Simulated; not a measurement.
# Pb4As2O6Zr4, a composed functional: a self-consistent calculation at fixed positions

Program: an electronic-structure code (development build), plane waves with its own PAW datasets. The cell is a known structure type with other elements put in, at an estimated volume. It was generated, and needn't be a real material.

## Input

Lengths are in Å, energies in eV and positions fractional. Keys for the starting density, mixing and convergence are left out.

```yaml
crystal:
  lattice:
    - [6.121833, 0.0, 0.0]
    - [0.0, 5.276619, 0.0]
    - [-0.106879, 0.0, 8.874585]
  atoms:
    - { symbol: Pb, position: [0.28878, 0.25, 0.44178] }
    - { symbol: Pb, position: [0.71122, 0.75, 0.55822] }
    - { symbol: Pb, position: [0.52952, 0.25, 0.8391] }
    - { symbol: Pb, position: [0.47048, 0.75, 0.1609] }
    - { symbol: As, position: [0.7734, 0.25, 0.3127] }
    - { symbol: As, position: [0.2266, 0.75, 0.6873] }
    - { symbol: O, position: [0.7415, 0.25, 0.121] }
    - { symbol: O, position: [0.2585, 0.75, 0.879] }
    - { symbol: O, position: [0.5955, 0.0144, 0.3519] }
    - { symbol: O, position: [0.4045, 0.5144, 0.6481] }
    - { symbol: O, position: [0.4045, 0.9856, 0.6481] }
    - { symbol: O, position: [0.5955, 0.4856, 0.3519] }
    - { symbol: Zr, position: [0.2403, 0.25, 0.0987] }
    - { symbol: Zr, position: [0.7597, 0.75, 0.9013] }
    - { symbol: Zr, position: [0.8862, 0.25, 0.6587] }
    - { symbol: Zr, position: [0.1138, 0.75, 0.3413] }
kpoints:
  mp_grid: { grid: [3, 4, 2], shift: [0.0, 0.0, 0.0] }
magnetization:
  spin_polarized: false
scf:
  occupations: { method: fermi_dirac, width: 0.0261 }
  lower_state_search: "off"
hamiltonian:
  pseudopotentials: { kind: paw }
  xc: { exchange: r2scan, correlation: pbe }
basis:
  ecutwfc: 500
```

## Result

- Free energy: -77580.5651 eV per cell, -4848.7853 eV per atom (its zero depends on the PAW datasets)
- Energy extrapolated to zero smearing: -77580.5535 eV per cell
- Valence electrons: 170
- k-points at the start of the run: 12
- Spin: not polarised

Electrons near each atom are the smooth valence density's integral over a sphere (radii in Å: Pb 1.40, As 1.40, O 0.95, Zr 1.40). The spheres may overlap, only waves up to 11 Å⁻¹ are summed, and the values aren't ionic charges.

| Atom | Electrons |
|---|---|
| Pb 1 | 12.14 |
| Pb 2 | 12.14 |
| Pb 3 | 12.25 |
| Pb 4 | 12.25 |
| As 5 | 16.17 |
| As 6 | 16.17 |
| O 7 | 5.74 |
| O 8 | 5.74 |
| O 9 | 5.89 |
| O 10 | 5.89 |
| O 11 | 5.89 |
| O 12 | 5.89 |
| Zr 13 | 9.81 |
| Zr 14 | 9.81 |
| Zr 15 | 10.03 |
| Zr 16 | 10.03 |

Long-wave Fourier components of the smooth valence density, as its integral over the cell times exp(-iG·r), in electrons:

| h k l | d, Å | Re | Im |
|---|---|---|---|
| 0 0 1 | 8.875 | -20.6 | 0.00 |
| 1 0 0 | 6.121 | -27.8 | 0.00 |
| 1 0 -1 | 5.067 | -13.2 | 0.00 |
| 1 0 1 | 5.011 | 4.39 | 0.00 |
| 0 1 1 | 4.535 | -16.7 | 0.00 |
| 0 1 -1 | 4.535 | 16.7 | 0.00 |
| 0 0 2 | 4.437 | -17.9 | 0.00 |
| 1 1 0 | 3.997 | 14.1 | 0.00 |
| 1 -1 0 | 3.997 | -14.1 | 0.00 |
| 1 1 -1 | 3.655 | 5.96 | 0.00 |
| 1 -1 -1 | 3.655 | -5.96 | 0.00 |
| 1 1 1 | 3.634 | -6.83 | 0.00 |
| 1 -1 1 | 3.634 | 6.83 | 0.00 |
| 1 0 -2 | 3.613 | 15.0 | 0.00 |

This state isn't known to be the ground state.
